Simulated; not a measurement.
# Pb2As6, a composed functional: a self-consistent calculation at fixed positions

Program: an electronic-structure code (development build), plane waves with its own PAW datasets. The cell is a known structure type with other elements put in, then strained and with its atoms displaced. It was generated, and needn't be a real material.

## Input

Lengths are in Å, energies in eV and positions fractional. Keys for the starting density, mixing and convergence are left out.

```yaml
crystal:
  lattice:
    - [5.521503, 0.004849, -0.002643]
    - [0.004849, 5.507112, 0.00708]
    - [-0.002643, 0.00708, 5.51115]
  atoms:
    - { symbol: Pb, position: [0.992555, 0.991393, 0.990508] }
    - { symbol: Pb, position: [0.500293, 0.494431, 0.510563] }
    - { symbol: As, position: [0.236155, 0.993005, 0.48902] }
    - { symbol: As, position: [0.494769, 0.745401, 0.006733] }
    - { symbol: As, position: [0.748397, 0.996847, 0.492823] }
    - { symbol: As, position: [0.491129, 0.256119, 0.010293] }
    - { symbol: As, position: [0.00195, 0.484145, 0.73832] }
    - { symbol: As, position: [0.003172, 0.498306, 0.242503] }
kpoints:
  mp_grid: { grid: [3, 3, 3], shift: [0.0, 0.0, 0.5] }
magnetization:
  spin_polarized: false
scf:
  occupations: { method: fermi_dirac }
  lower_state_search: "off"
hamiltonian:
  pseudopotentials: { kind: paw }
  xc: { exchange: pbe, correlation: lda }
basis:
  ecutwfc: 420
```

## Result

- Free energy: -53358.9193 eV per cell, -6669.8649 eV per atom (its zero depends on the PAW datasets)
- Energy extrapolated to zero smearing: -53358.8477 eV per cell
- Valence electrons: 118
- k-points at the start of the run: 14
- Spin: not polarised

Electrons near each atom are the smooth valence density's integral over a sphere (radii in Å: Pb 1.40, As 1.40). The spheres may overlap, only waves up to 11 Å⁻¹ are summed, and the values aren't ionic charges.

| Atom | Electrons |
|---|---|
| Pb 1 | 12.06 |
| Pb 2 | 12.07 |
| As 3 | 13.87 |
| As 4 | 13.87 |
| As 5 | 13.87 |
| As 6 | 13.87 |
| As 7 | 13.89 |
| As 8 | 13.87 |

Long-wave Fourier components of the smooth valence density, as its integral over the cell times exp(-iG·r), in electrons:

| h k l | d, Å | Re | Im |
|---|---|---|---|
| 1 0 0 | 5.521 | 1.03 | -0.98 |
| 0 0 1 | 5.511 | -0.33 | -1.48 |
| 0 1 0 | 5.507 | -0.86 | -0.39 |
| 1 1 0 | 3.903 | -2.82 | 0.46 |
| 1 0 -1 | 3.902 | -5.17 | -1.76 |
| 0 1 1 | 3.901 | -4.11 | -1.07 |
| 1 0 1 | 3.899 | -6.07 | 0.43 |
| 1 -1 0 | 3.896 | -2.78 | 1.31 |
| 0 1 -1 | 3.890 | -5.73 | 1.46 |
| 1 1 1 | 3.187 | 0.59 | 1.46 |
| 1 -1 -1 | 3.185 | 1.97 | -0.78 |
| 1 1 -1 | 3.183 | -1.28 | -0.44 |
| 1 -1 1 | 3.178 | -0.64 | 1.16 |
| 2 0 0 | 2.761 | 32.6 | -0.17 |

This state isn't known to be the ground state.
